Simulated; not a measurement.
# Re2Se2Ge2, r2SCAN: a self-consistent calculation at fixed positions

Program: an electronic-structure code (development build), plane waves with its own PAW datasets. The cell is a known structure type with other elements put in, at an estimated volume. It was generated, and needn't be a real material.

## Input

Lengths are in Å, energies in eV and positions fractional. Keys for the starting density, mixing and convergence are left out.

```yaml
crystal:
  lattice:
    - [3.3946, 0.0, 0.0]
    - [0.0, 3.3946, 0.0]
    - [0.0, 0.0, 8.559299]
  atoms:
    - { symbol: Re, position: [0.75, 0.75, 0.73063] }
    - { symbol: Re, position: [0.25, 0.25, 0.26937] }
    - { symbol: Se, position: [0.25, 0.25, 0.9146] }
    - { symbol: Se, position: [0.75, 0.75, 0.0854] }
    - { symbol: Ge, position: [0.75, 0.75, 0.4152] }
    - { symbol: Ge, position: [0.25, 0.25, 0.5848] }
kpoints:
  mp_grid: { grid: [5, 5, 2], shift: [0.5, 0.5, 0.0] }
magnetization:
  spin_polarized: false
scf:
  occupations: { method: fermi_dirac }
  lower_state_search: "off"
hamiltonian:
  pseudopotentials: { kind: paw }
  xc: r2scan
basis:
  ecutwfc: 500
```

## Result

- Free energy: -41319.9366 eV per cell, -6886.6561 eV per atom (its zero depends on the PAW datasets)
- Energy extrapolated to zero smearing: -41319.8770 eV per cell
- Valence electrons: 90
- k-points at the start of the run: 12
- Spin: not polarised

Electrons near each atom are the smooth valence density's integral over a sphere (radii in Å: Re 1.40, Se 1.40, Ge 1.40). The spheres may overlap, only waves up to 11 Å⁻¹ are summed, and the values aren't ionic charges.

| Atom | Electrons |
|---|---|
| Re 1 | 13.50 |
| Re 2 | 13.50 |
| Se 3 | 15.05 |
| Se 4 | 15.05 |
| Ge 5 | 13.13 |
| Ge 6 | 13.13 |

Long-wave Fourier components of the smooth valence density, as its integral over the cell times exp(-iG·r), in electrons:

| h k l | d, Å | Re | Im |
|---|---|---|---|
| 0 0 1 | 8.559 | -0.20 | 0.00 |
| 0 0 2 | 4.280 | 2.14 | 0.00 |
| 0 1 1 | 3.155 | 4.33 | 0.00 |
| 0 1 -1 | 3.155 | -4.33 | 0.00 |
| 1 0 1 | 3.155 | 4.33 | 0.00 |
| 1 0 -1 | 3.155 | -4.33 | 0.00 |
| 0 0 3 | 2.853 | 5.50 | 0.00 |
| 0 1 2 | 2.659 | 5.44 | 0.00 |
| 0 1 -2 | 2.659 | -5.44 | 0.00 |
| 1 0 2 | 2.659 | 5.44 | 0.00 |
| 1 0 -2 | 2.659 | -5.44 | 0.00 |
| 1 1 0 | 2.400 | -47.5 | 0.00 |
| 1 -1 0 | 2.400 | 47.5 | 0.00 |
| 1 1 1 | 2.311 | 0.19 | 0.00 |

This state isn't known to be the ground state.
